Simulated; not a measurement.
# B2Au2Ca2, PBE: a self-consistent calculation at fixed positions

Program: an electronic-structure code (development build), plane waves with its own PAW datasets. The cell is a known structure type with other elements put in, then strained and with its atoms displaced. It was generated, and needn't be a real material.

## Input

Lengths are in Å, energies in eV and positions fractional. Keys for the starting density, mixing and convergence are left out.

```yaml
crystal:
  lattice:
    - [4.140932, 0.018614, -0.125961]
    - [-2.054346, 3.450967, 0.127385]
    - [-0.233525, 0.137873, 7.736265]
  atoms:
    - { symbol: B, position: [0.337079, 0.670382, 0.763628] }
    - { symbol: B, position: [0.613811, 0.29202, 0.247461] }
    - { symbol: Au, position: [0.298249, 0.651728, 0.241287] }
    - { symbol: Au, position: [0.639662, 0.327309, 0.753917] }
    - { symbol: Ca, position: [0.975524, 0.00909, 0.991181] }
    - { symbol: Ca, position: [0.007705, 0.984475, 0.495139] }
kpoints:
  mp_grid: { grid: [5, 5, 3], shift: [0.0, 0.0, 0.0] }
magnetization:
  spin_polarized: false
scf:
  occupations: { method: fermi_dirac }
  lower_state_search: "off"
hamiltonian:
  pseudopotentials: { kind: paw }
  xc: pbe
basis:
  ecutwfc: 420
```

## Result

- Free energy: -30244.3888 eV per cell, -5040.7315 eV per atom (its zero depends on the PAW datasets)
- Energy extrapolated to zero smearing: -30244.3233 eV per cell
- Valence electrons: 64
- k-points at the start of the run: 38
- Spin: not polarised

Electrons near each atom are the smooth valence density's integral over a sphere (radii in Å: B 1.15, Au 1.40, Ca 1.40). The spheres may overlap, only waves up to 11 Å⁻¹ are summed, and the values aren't ionic charges.

| Atom | Electrons |
|---|---|
| B 1 | 2.48 |
| B 2 | 2.47 |
| Au 3 | 17.99 |
| Au 4 | 18.00 |
| Ca 5 | 8.55 |
| Ca 6 | 8.48 |

Long-wave Fourier components of the smooth valence density, as its integral over the cell times exp(-iG·r), in electrons:

| h k l | d, Å | Re | Im |
|---|---|---|---|
| 0 0 1 | 7.722 | 1.67 | 0.24 |
| 0 0 2 | 3.861 | -18.3 | 0.59 |
| 1 0 0 | 3.566 | -1.91 | -2.15 |
| 1 -1 0 | 3.532 | -2.10 | -1.34 |
| 0 1 0 | 3.458 | -2.32 | -0.79 |
| 1 -1 -1 | 3.302 | -19.6 | -0.36 |
| 1 0 -1 | 3.280 | 18.9 | 4.48 |
| 0 1 1 | 3.201 | 17.7 | 0.66 |
| 1 0 1 | 3.197 | -19.6 | -3.04 |
| 1 -1 1 | 3.130 | 17.6 | 5.16 |
| 0 1 -1 | 3.114 | -18.5 | -1.70 |
| 1 -1 -2 | 2.703 | 20.2 | 0.48 |
| 1 0 -2 | 2.664 | 22.3 | 1.80 |
| 0 1 2 | 2.624 | 22.4 | 2.22 |

This state isn't known to be the ground state.
